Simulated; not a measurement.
# EuP2Mn2, r2SCAN +U: a self-consistent calculation at fixed positions

Program: an electronic-structure code (development build), plane waves with its own PAW datasets. The cell is strained, with displaced atoms. It was generated, and needn't be a real material.

## Input

Lengths are in Å, energies in eV and positions fractional. Keys for the starting density, mixing and convergence are left out.

```yaml
crystal:
  lattice:
    - [2.085229, 3.613615, 0.078526]
    - [-2.103771, 3.62432, 0.091857]
    - [-0.022633, 0.167015, 7.340623]
  atoms:
    - { symbol: Eu, position: [0.974505, 0.063981, 0.961791] }
    - { symbol: P, position: [0.415894, 0.273654, 0.246232] }
    - { symbol: P, position: [0.626437, 0.698483, 0.725281] }
    - { symbol: Mn, position: [0.361531, 0.306219, 0.604471] }
    - { symbol: Mn, position: [0.676249, 0.651165, 0.398662] }
kpoints:
  mp_grid: { grid: [5, 5, 3], shift: [0.5, 0.0, 0.0] }
magnetization:
  spin_polarized: true
scf:
  occupations: { method: gaussian, width: 0.1293 }
hamiltonian:
  pseudopotentials: { kind: paw }
  xc: r2scan
  hubbard:
    projectors: all-electron-ortho-atomic
    sites:
      - { species: Eu, l: f, u_eff: 7.21 }
      - { species: Mn, l: d, u_eff: 2.47 }
basis:
  ecutwfc: 500
```

## Result

- Free energy: -18109.0406 eV per cell, -3621.8081 eV per atom (its zero depends on the PAW datasets)
- Energy extrapolated to zero smearing: -18109.0406 eV per cell
- Valence electrons: 57
- k-points at the start of the run: 38
- Spin: collinear
- Total spin moment of the cell: about 7.0 μB

Electrons near each atom are the smooth valence density's integral over a sphere (radii in Å: Eu 1.40, P 1.39, Mn 1.40). The spheres may overlap, only waves up to 11 Å⁻¹ are summed, and the values aren't ionic charges. The spin moments are the program's own, from other spheres that don't overlap.

| Atom | Electrons | Spin moment, μB |
|---|---|---|
| Eu 1 | 14.89 | 6.89 |
| P 2 | 4.54 | -0.04 |
| P 3 | 4.79 | -0.03 |
| Mn 4 | 14.08 | -4.16 |
| Mn 5 | 14.04 | 4.20 |

Long-wave Fourier components of the smooth valence density, as its integral over the cell times exp(-iG·r), in electrons:

| h k l | d, Å | Re | Im |
|---|---|---|---|
| 0 0 1 | 7.335 | -8.04 | 3.70 |
| 0 0 2 | 3.667 | 11.2 | 4.22 |
| 0 1 0 | 3.632 | -1.31 | -5.96 |
| 1 0 0 | 3.617 | -5.33 | 3.85 |
| 1 1 0 | 3.616 | -2.05 | -2.80 |
| 1 1 1 | 3.304 | 11.7 | 0.13 |
| 0 1 1 | 3.293 | 25.7 | -0.05 |
| 1 0 1 | 3.267 | 27.4 | 1.58 |
| 1 0 -1 | 3.221 | 11.8 | -1.27 |
| 0 1 -1 | 3.219 | 9.18 | -6.71 |
| 1 1 -1 | 3.185 | 24.9 | -3.78 |
| 1 1 2 | 2.636 | 22.7 | 2.17 |
| 0 1 2 | 2.618 | -8.85 | -1.19 |
| 1 0 2 | 2.599 | -8.76 | 7.71 |

This state isn't known to be the ground state.
